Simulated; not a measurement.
# Ag2Yb2, PBE +U: a self-consistent calculation at fixed positions

Program: an electronic-structure code (development build), plane waves with its own PAW datasets. The cell matches entry 2310067 of the Crystallography Open Database, at 0.980 times its volume per atom.

## Input

Lengths are in Å, energies in eV and positions fractional. Keys for the starting density, mixing and convergence are left out.

```yaml
crystal:
  lattice:
    - [3.65408684, 3.65408684, 0.0]
    - [3.65408684, -3.65408684, 0.0]
    - [0.0, 0.0, 3.65408684]
  atoms:
    - { symbol: Ag, position: [0.0, 0.0, 0.0] }
    - { symbol: Ag, position: [0.5, 0.5, 0.0] }
    - { symbol: Yb, position: [0.0, 0.5, 0.5] }
    - { symbol: Yb, position: [0.5, 0.0, 0.5] }
kpoints:
  mp_grid: { grid: [4, 4, 5], shift: [0.0, 0.0, 0.0] }
magnetization:
  spin_polarized: true
scf:
  occupations: { method: fermi_dirac, width: 0.0663 }
hamiltonian:
  pseudopotentials: { kind: paw }
  xc: pbe
  hubbard: { projectors: atomic, sites: [{ species: Yb, l: f, u_eff: 5.17 }] }
basis:
  ecutwfc: 420
```

## Result

- Free energy: -42771.8224 eV per cell, -10692.9556 eV per atom (its zero depends on the PAW datasets)
- Energy extrapolated to zero smearing: -42771.8023 eV per cell
- Valence electrons: 86
- k-points at the start of the run: 18
- Spin: collinear, with every site's spin moment under 0.01 μB

Electrons near each atom are the smooth valence density's integral over a sphere (radii in Å: Ag 1.40, Yb 1.40). The spheres may overlap, only waves up to 11 Å⁻¹ are summed, and the values aren't ionic charges.

| Atom | Electrons |
|---|---|
| Ag 1 | 18.09 |
| Ag 2 | 18.09 |
| Yb 3 | 22.09 |
| Yb 4 | 22.09 |

Long-wave Fourier components of the smooth valence density, as its integral over the cell times exp(-iG·r), in electrons:

| h k l | d, Å | Re | Im |
|---|---|---|---|
| 1 1 0 | 3.654 | -7.92 | 0.00 |
| 0 0 1 | 3.654 | -7.89 | 0.00 |
| 1 -1 0 | 3.654 | -7.92 | 0.00 |
| 0 2 0 | 2.584 | 52.3 | 0.00 |
| 1 1 1 | 2.584 | 52.3 | 0.00 |
| 1 1 -1 | 2.584 | 52.3 | 0.00 |
| 1 -1 1 | 2.584 | 52.3 | 0.00 |
| 1 -1 -1 | 2.584 | 52.3 | 0.00 |
| 2 0 0 | 2.584 | 52.3 | 0.00 |
| 2 0 1 | 2.110 | -7.65 | 0.00 |
| 2 0 -1 | 2.110 | -7.65 | 0.00 |
| 0 2 1 | 2.110 | -7.65 | 0.00 |
| 0 2 -1 | 2.110 | -7.65 | 0.00 |
| 2 2 0 | 1.827 | 36.2 | 0.00 |

This state isn't known to be the ground state.
